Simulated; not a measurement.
# Ca4Al8Ge8, a composed functional: a self-consistent calculation at fixed positions

Program: an electronic-structure code (development build), plane waves with its own PAW datasets. The cell is strained, with displaced atoms. It was generated, and needn't be a real material.

## Input

Lengths are in Å, energies in eV and positions fractional. Keys for the starting density, mixing and convergence are left out.

```yaml
crystal:
  lattice:
    - [6.375088, 3.771062, 0.042836]
    - [-4.062857, 7.217883, -0.106253]
    - [0.082461, -0.057819, 7.321752]
  atoms:
    - { symbol: Ca, position: [0.03148, 0.008809, 0.0149] }
    - { symbol: Ca, position: [0.994333, 0.487792, 0.991769] }
    - { symbol: Ca, position: [0.495438, 0.252717, 0.025163] }
    - { symbol: Ca, position: [0.483227, 0.726539, 0.014874] }
    - { symbol: Al, position: [0.172768, 0.239684, 0.597386] }
    - { symbol: Al, position: [0.190824, 0.744828, 0.614758] }
    - { symbol: Al, position: [0.664987, 0.986644, 0.595199] }
    - { symbol: Al, position: [0.663376, 0.482937, 0.640671] }
    - { symbol: Al, position: [0.317751, 0.509996, 0.388395] }
    - { symbol: Al, position: [0.324041, 0.993545, 0.385328] }
    - { symbol: Al, position: [0.818098, 0.230304, 0.374969] }
    - { symbol: Al, position: [0.858193, 0.745286, 0.368763] }
    - { symbol: Ge, position: [0.208567, 0.23591, 0.264101] }
    - { symbol: Ge, position: [0.159552, 0.728644, 0.277854] }
    - { symbol: Ge, position: [0.670013, 0.022145, 0.273645] }
    - { symbol: Ge, position: [0.66803, 0.511149, 0.262064] }
    - { symbol: Ge, position: [0.346049, 0.511548, 0.726485] }
    - { symbol: Ge, position: [0.303422, 0.985283, 0.759651] }
    - { symbol: Ge, position: [0.826762, 0.270709, 0.730863] }
    - { symbol: Ge, position: [0.854418, 0.749694, 0.757815] }
kpoints:
  mp_grid: { grid: [3, 2, 3], shift: [0.5, 0.0, 0.5] }
magnetization:
  spin_polarized: false
scf:
  occupations: { method: fermi_dirac }
  lower_state_search: "off"
hamiltonian:
  pseudopotentials: { kind: paw }
  xc:
    exchange: { pbe: { weight: 1.0, kappa: 0.849, mu: 0.1805 } }
    correlation: pbe
basis:
  ecutwfc: 420
```

## Result

- Free energy: -45698.4587 eV per cell, -2284.9229 eV per atom (its zero depends on the PAW datasets)
- Energy extrapolated to zero smearing: -45698.4030 eV per cell
- Valence electrons: 176
- k-points at the start of the run: 10
- Spin: not polarised

Electrons near each atom are the smooth valence density's integral over a sphere (radii in Å: Ca 1.40, Al 1.40, Ge 1.40). The spheres may overlap, only waves up to 11 Å⁻¹ are summed, and the values aren't ionic charges.

| Atom | Electrons |
|---|---|
| Ca 1 | 8.46 |
| Ca 2 | 8.42 |
| Ca 3 | 8.47 |
| Ca 4 | 8.41 |
| Al 5 | 2.04 |
| Al 6 | 2.31 |
| Al 7 | 1.98 |
| Al 8 | 2.19 |
| Al 9 | 2.24 |
| Al 10 | 2.12 |
| Al 11 | 2.20 |
| Al 12 | 2.08 |
| Ge 13 | 13.24 |
| Ge 14 | 13.35 |
| Ge 15 | 13.28 |
| Ge 16 | 13.03 |
| Ge 17 | 13.22 |
| Ge 18 | 13.09 |
| Ge 19 | 13.15 |
| Ge 20 | 12.91 |

Long-wave Fourier components of the smooth valence density, as its integral over the cell times exp(-iG·r), in electrons:

| h k l | d, Å | Re | Im |
|---|---|---|---|
| 0 1 0 | 8.279 | -3.64 | 0.25 |
| 1 0 0 | 7.405 | -0.18 | -5.02 |
| 0 0 1 | 7.320 | 13.0 | -2.74 |
| 1 1 0 | 5.580 | 6.16 | -0.13 |
| 0 1 -1 | 5.554 | 3.99 | 2.46 |
| 1 -1 0 | 5.461 | -0.14 | -8.21 |
| 0 1 1 | 5.416 | -3.44 | -2.22 |
| 1 0 1 | 5.237 | 0.48 | 4.22 |
| 1 0 -1 | 5.175 | 0.28 | -6.70 |
| 1 1 -1 | 4.455 | -8.36 | -10.4 |
| 1 -1 1 | 4.432 | 2.87 | -6.14 |
| 1 1 1 | 4.420 | 4.72 | -0.53 |
| 1 -1 -1 | 4.324 | 2.83 | -1.73 |
| 0 2 0 | 4.139 | 0.30 | -8.20 |

This state isn't known to be the ground state.
